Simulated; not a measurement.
# Ni3S2Pb2, a composed functional: a self-consistent calculation at fixed positions

Program: an electronic-structure code (development build), plane waves with its own PAW datasets. The cell is a known structure type with other elements put in, at an estimated volume. It was generated, and needn't be a real material.

## Input

Lengths are in Å, energies in eV and positions fractional. Keys for the starting density, mixing and convergence are left out.

```yaml
crystal:
  lattice:
    - [2.731752, 4.731529, 0.0]
    - [-2.731752, 4.731529, 0.0]
    - [0.0, -3.154352, 4.632116]
  atoms:
    - { symbol: Ni, position: [0.0, 0.0, 0.5] }
    - { symbol: Ni, position: [0.5, 0.0, 0.5] }
    - { symbol: Ni, position: [0.0, 0.5, 0.5] }
    - { symbol: S, position: [0.2809, 0.2809, 0.8427] }
    - { symbol: S, position: [0.7191, 0.7191, 0.1573] }
    - { symbol: Pb, position: [0.5, 0.5, 0.5] }
    - { symbol: Pb, position: [0.0, 0.0, 0.0] }
kpoints:
  mp_grid: { grid: [2, 2, 2], shift: [0, 0, 0] }
magnetization:
  spin_polarized: false
scf:
  occupations: { method: cold, width: 0.2082 }
hamiltonian:
  pseudopotentials: { kind: paw }
  xc: { exchange: pbe, correlation: pbe, exx: { coeff: 0.101 } }
basis:
  ecutwfc: 420
```

## Result

The hybrid ran on the mesh above. Its free energy and density were then corrected to a 4×4×4 mesh, by adding the change that a PBE run showed between the two meshes.

- Free energy: -43136.8948 eV per cell, -6162.4135 eV per atom (its zero depends on the PAW datasets)
- Valence electrons: 94
- k-points at the start of the run: 4
- Spin: not polarised

Electrons near each atom are the smooth valence density's integral over a sphere (radii in Å: Ni 1.38, S 1.32, Pb 1.40). The spheres may overlap, only waves up to 11 Å⁻¹ are summed, and the values aren't ionic charges.

| Atom | Electrons |
|---|---|
| Ni 1 | 17.92 |
| Ni 2 | 17.92 |
| Ni 3 | 17.92 |
| S 4 | 5.45 |
| S 5 | 5.45 |
| Pb 6 | 12.05 |
| Pb 7 | 11.97 |

Long-wave Fourier components of the smooth valence density, as its integral over the cell times exp(-iG·r), in electrons:

| h k l | d, Å | Re | Im |
|---|---|---|---|
| 0 0 1 | 4.632 | -43.0 | 0.00 |
| 0 1 0 | 4.479 | 14.1 | 0.00 |
| 1 0 0 | 4.479 | 14.1 | 0.00 |
| 1 1 -1 | 4.479 | 14.1 | 0.00 |
| 0 1 -1 | 3.911 | -3.24 | 0.00 |
| 1 0 -1 | 3.911 | -3.24 | 0.00 |
| 1 1 0 | 3.911 | -3.24 | 0.00 |
| 0 1 1 | 2.800 | 3.88 | 0.00 |
| 1 0 1 | 2.800 | 3.88 | 0.00 |
| 1 1 -2 | 2.800 | 3.88 | 0.00 |
| 1 -1 0 | 2.732 | 4.71 | 0.00 |
| 1 2 -1 | 2.732 | 4.71 | 0.00 |
| 2 1 -1 | 2.732 | 4.71 | 0.00 |
| 0 1 -2 | 2.396 | 9.21 | 0.00 |

This state isn't known to be the ground state.
